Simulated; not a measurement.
# OsC2N2Se2, PBE +U with spin-orbit coupling: a self-consistent calculation at fixed positions

Program: an electronic-structure code (development build), plane waves with its own PAW datasets. The cell is a known structure type with other elements put in, then strained and with its atoms displaced. It was generated, and needn't be a real material.

## Input

Lengths are in Å, energies in eV and positions fractional. Keys for the starting density, mixing and convergence are left out.

```yaml
crystal:
  lattice:
    - [0.039554, 3.955098, 0.009949]
    - [5.51753, -1.921293, -0.093047]
    - [1.860029, 0.002054, -6.249116]
  atoms:
    - { symbol: Os, position: [0.99185, 0.01353, 0.99914], spin: 2, spin_axis: [0.28528, 0.00032, -0.95844] }
    - { symbol: C, position: [0.770535, 0.532428, 0.779809] }
    - { symbol: C, position: [0.22633, 0.484062, 0.210538] }
    - { symbol: "N", position: [0.819551, 0.705623, 0.833007] }
    - { symbol: "N", position: [0.126655, 0.289481, 0.154424] }
    - { symbol: Se, position: [0.618388, 0.231365, 0.726759] }
    - { symbol: Se, position: [0.4345, 0.791243, 0.280125] }
kpoints:
  mp_grid: { grid: [5, 4, 3], shift: [0.5, 0.5, 0.5] }
magnetization:
  noncollinear: true
  spin_orbit: true
scf:
  occupations: { method: fermi_dirac }
hamiltonian:
  pseudopotentials: { kind: paw_fr }
  xc: pbe
  hubbard:
    projectors: all-electron-ortho-atomic
    sites: [{ species: Os, l: d, u_eff: 2.34 }]
basis:
  ecutwfc: 420
```

## Result

- Free energy: -23616.4792 eV per cell, -3373.7827 eV per atom (its zero depends on the PAW datasets)
- Energy extrapolated to zero smearing: -23616.4791 eV per cell
- Valence electrons: 66
- k-points at the start of the run: 60
- Spin: spinor wavefunctions, with every site's spin moment under 0.01 μB

Electrons near each atom are the smooth valence density's integral over a sphere (radii in Å: Os 1.40, C 1.06, N 1.02, Se 1.40). The spheres may overlap, only waves up to 11 Å⁻¹ are summed, and the values aren't ionic charges.

| Atom | Electrons |
|---|---|
| Os 1 | 14.65 |
| C 2 | 4.93 |
| C 3 | 4.37 |
| N 4 | 5.42 |
| N 5 | 5.19 |
| Se 6 | 15.28 |
| Se 7 | 15.10 |

Eigenvalues of the Hubbard occupation matrices (spin and orbital together):

- Os 1 5d: 0.32 0.32 0.36 0.36 0.89 0.89 0.92 0.92 0.97 0.97

Long-wave Fourier components of the smooth valence density, as its integral over the cell times exp(-iG·r), in electrons:

| h k l | d, Å | Re | Im |
|---|---|---|---|
| 0 0 1 | 6.219 | 15.4 | 0.41 |
| 0 1 0 | 5.281 | 9.49 | -1.20 |
| 0 1 1 | 4.800 | 27.3 | -3.72 |
| 1 0 0 | 3.729 | -4.14 | 4.72 |
| 1 -1 0 | 3.678 | -1.02 | 3.77 |
| 0 1 -1 | 3.535 | -8.55 | 0.15 |
| 1 0 1 | 3.351 | -6.49 | 1.56 |
| 1 -1 -1 | 3.330 | -10.7 | 1.92 |
| 0 1 2 | 3.121 | -2.89 | 0.04 |
| 0 0 2 | 3.109 | -18.5 | 0.54 |
| 1 0 -1 | 3.065 | 35.1 | -0.90 |
| 1 -1 1 | 3.024 | 37.6 | 0.90 |
| 0 2 1 | 2.745 | 20.7 | -3.30 |
| 1 1 1 | 2.668 | -12.2 | 3.69 |

This state isn't known to be the ground state.
